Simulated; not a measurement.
# BaF2Re2, PBEsol with spin-orbit coupling: a self-consistent calculation at fixed positions

Program: an electronic-structure code (development build), plane waves with its own PAW datasets. The cell is a known structure type with other elements put in, at an estimated volume. It was generated, and needn't be a real material.

## Input

Lengths are in Å, energies in eV and positions fractional. Keys for the starting density, mixing and convergence are left out.

```yaml
crystal:
  lattice:
    - [0.0, 3.834111, 0.0]
    - [3.834111, 0.0, 0.0]
    - [1.917055, 1.917055, -6.202294]
  atoms:
    - { symbol: Ba, position: [0.0, 0.0, 0.0] }
    - { symbol: F, position: [0.357, 0.357, 0.286] }
    - { symbol: F, position: [0.643, 0.643, 0.714] }
    - { symbol: Re, position: [0.75, 0.25, 0.5] }
    - { symbol: Re, position: [0.25, 0.75, 0.5] }
kpoints:
  mp_grid: { grid: [5, 5, 3], shift: [0.5, 0.5, 0.5] }
magnetization:
  noncollinear: true
  spin_orbit: true
scf:
  occupations: { method: fermi_dirac }
hamiltonian:
  pseudopotentials: { kind: paw_fr }
  xc: pbesol
basis:
  ecutwfc: 420
```

## Result

- Free energy: -28988.7774 eV per cell, -5797.7555 eV per atom (its zero depends on the PAW datasets)
- Energy extrapolated to zero smearing: -28988.6751 eV per cell
- Valence electrons: 54
- k-points at the start of the run: 24
- Spin: spinor wavefunctions, with every site's spin moment under 0.01 μB

Electrons near each atom are the smooth valence density's integral over a sphere (radii in Å: Ba 1.40, F 0.96, Re 1.40). The spheres may overlap, only waves up to 11 Å⁻¹ are summed, and the values aren't ionic charges.

| Atom | Electrons |
|---|---|
| Ba 1 | 7.39 |
| F 2 | 6.68 |
| F 3 | 6.68 |
| Re 4 | 13.54 |
| Re 5 | 13.54 |

Long-wave Fourier components of the smooth valence density, as its integral over the cell times exp(-iG·r), in electrons:

| h k l | d, Å | Re | Im |
|---|---|---|---|
| 0 0 1 | 6.202 | -21.3 | 0.00 |
| 0 1 0 | 3.663 | -2.52 | 0.00 |
| 0 1 1 | 3.663 | -2.52 | 0.00 |
| 1 0 0 | 3.663 | -2.52 | 0.00 |
| 1 0 1 | 3.663 | -2.52 | 0.00 |
| 0 0 2 | 3.101 | 10.4 | 0.00 |
| 0 1 -1 | 2.811 | 12.1 | 0.00 |
| 1 0 -1 | 2.811 | 12.1 | 0.00 |
| 0 1 2 | 2.811 | 12.1 | 0.00 |
| 1 0 2 | 2.811 | 12.1 | 0.00 |
| 1 -1 0 | 2.711 | -1.63 | 0.00 |
| 1 1 1 | 2.711 | -1.63 | 0.00 |
| 1 1 0 | 2.484 | 13.1 | 0.00 |
| 1 1 2 | 2.484 | 13.1 | 0.00 |

A later search on this cell and these settings reached a state 1.9 meV per atom lower, so the state above isn't the ground state.
